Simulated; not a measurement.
# As4, a composed functional: a self-consistent calculation at fixed positions

Program: an electronic-structure code (development build), plane waves with its own PAW datasets. The cell is a known structure type with other elements put in, then strained and with its atoms displaced. It was generated, and needn't be a real material.

## Input

Lengths are in Å, energies in eV and positions fractional. Keys for the starting density, mixing and convergence are left out.

```yaml
crystal:
  lattice:
    - [2.482851, 3.940505, -0.00125]
    - [2.510311, -3.956729, 0.072834]
    - [-0.071488, 0.043712, -4.7575]
  atoms:
    - { symbol: As, position: [0.159042, 0.848038, 0.909007] }
    - { symbol: As, position: [0.331338, 0.650577, 0.420884] }
    - { symbol: As, position: [0.854455, 0.161797, 0.090039] }
    - { symbol: As, position: [0.663887, 0.324779, 0.591005] }
kpoints:
  mp_grid: { grid: [3, 3, 2], shift: [0, 0, 0] }
magnetization:
  spin_polarized: false
scf:
  occupations: { method: fermi_dirac }
hamiltonian:
  pseudopotentials: { kind: paw }
  xc:
    exchange: pbe
    correlation: pbe
    exx: { coeff: 0.329, omega: 0.224 }
basis:
  ecutwfc: 420
```

## Result

The hybrid ran on the mesh above. Its free energy and density were then corrected to a 4×4×4 mesh, by adding the change that a PBE run showed between the two meshes.

- Free energy: -19428.0007 eV per cell, -4857.0002 eV per atom (its zero depends on the PAW datasets)
- Valence electrons: 60
- k-points at the start of the run: 10
- Spin: not polarised

Electrons near each atom are the smooth valence density's integral over a sphere (radii in Å: As 1.40). The spheres may overlap, only waves up to 11 Å⁻¹ are summed, and the values aren't ionic charges.

| Atom | Electrons |
|---|---|
| As 1 | 13.79 |
| As 2 | 13.75 |
| As 3 | 13.79 |
| As 4 | 13.76 |

Long-wave Fourier components of the smooth valence density, as its integral over the cell times exp(-iG·r), in electrons:

| h k l | d, Å | Re | Im |
|---|---|---|---|
| 0 0 1 | 4.755 | -0.43 | 0.86 |
| 0 1 0 | 4.231 | 0.80 | -1.35 |
| 1 0 0 | 4.207 | 1.75 | -0.76 |
| 1 -1 0 | 3.948 | -19.4 | 0.79 |
| 0 1 -1 | 3.217 | 19.3 | -0.61 |
| 1 0 -1 | 3.175 | 18.9 | 0.89 |
| 1 0 1 | 3.128 | 18.7 | -0.74 |
| 0 1 1 | 3.108 | 18.3 | 0.71 |
| 1 -1 1 | 3.066 | 21.2 | -1.76 |
| 1 -1 -1 | 3.010 | -16.9 | 0.25 |
| 1 1 0 | 2.496 | 34.7 | 0.33 |
| 0 0 2 | 2.378 | 15.0 | -0.56 |
| 1 -2 0 | 2.334 | 0.16 | -2.61 |
| 2 -1 0 | 2.322 | 0.48 | 0.08 |

This state isn't known to be the ground state.
